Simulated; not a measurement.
# Bi6, a composed functional: a self-consistent calculation at fixed positions

Program: an electronic-structure code (development build), plane waves with its own PAW datasets. The cell is a known structure type with other elements put in, then strained and with its atoms displaced. It was generated, and needn't be a real material.

## Input

Lengths are in Å, energies in eV and positions fractional. Keys for the starting density, mixing and convergence are left out.

```yaml
crystal:
  lattice:
    - [4.7735, -0.033213, 0.009543]
    - [2.447098, -8.737088, 0.019849]
    - [-0.009372, 0.008149, -4.564527]
  atoms:
    - { symbol: Bi, position: [0.055312, 0.840713, 0.688584] }
    - { symbol: Bi, position: [0.902953, 0.224051, 0.283998] }
    - { symbol: Bi, position: [0.402804, 0.116534, 0.750587] }
    - { symbol: Bi, position: [0.554518, 0.835261, 0.312753] }
    - { symbol: Bi, position: [0.69594, 0.572362, 0.734886] }
    - { symbol: Bi, position: [0.184773, 0.512598, 0.231603] }
kpoints:
  mp_grid: { grid: [4, 2, 4], shift: [0.0, 0.5, 0.0] }
magnetization:
  spin_polarized: false
scf:
  occupations: { method: methfessel_paxton, width: 0.2752 }
  lower_state_search: "off"
hamiltonian:
  pseudopotentials: { kind: paw }
  xc: { exchange: rpw86, correlation: pbe }
basis:
  ecutwfc: 420
```

## Result

- Free energy: -74890.4404 eV per cell, -12481.7401 eV per atom (its zero depends on the PAW datasets)
- Energy extrapolated to zero smearing: -74890.4423 eV per cell
- Valence electrons: 90
- k-points at the start of the run: 16
- Spin: not polarised

Electrons near each atom are the smooth valence density's integral over a sphere (radii in Å: Bi 1.40). The spheres may overlap, only waves up to 11 Å⁻¹ are summed, and the values aren't ionic charges.

| Atom | Electrons |
|---|---|
| Bi 1 | 12.87 |
| Bi 2 | 12.75 |
| Bi 3 | 12.80 |
| Bi 4 | 12.91 |
| Bi 5 | 12.85 |
| Bi 6 | 12.79 |

Long-wave Fourier components of the smooth valence density, as its integral over the cell times exp(-iG·r), in electrons:

| h k l | d, Å | Re | Im |
|---|---|---|---|
| 0 1 0 | 8.720 | 0.83 | 7.70 |
| 1 1 0 | 4.620 | -7.87 | -7.47 |
| 1 0 0 | 4.588 | 0.73 | 0.20 |
| 0 0 1 | 4.564 | -10.4 | 0.32 |
| 0 2 0 | 4.360 | -1.46 | -5.11 |
| 0 1 -1 | 4.050 | 1.84 | -12.1 |
| 0 1 1 | 4.038 | -11.2 | 2.42 |
| 1 2 0 | 3.714 | -3.74 | -1.61 |
| 1 -1 0 | 3.664 | -3.65 | 1.07 |
| 1 1 -1 | 3.255 | -1.15 | 3.32 |
| 1 0 -1 | 3.240 | 0.01 | 2.44 |
| 1 1 1 | 3.239 | -1.92 | 3.03 |
| 1 0 1 | 3.231 | -1.55 | -7.87 |
| 0 2 -1 | 3.158 | -5.66 | -10.6 |

This state isn't known to be the ground state.
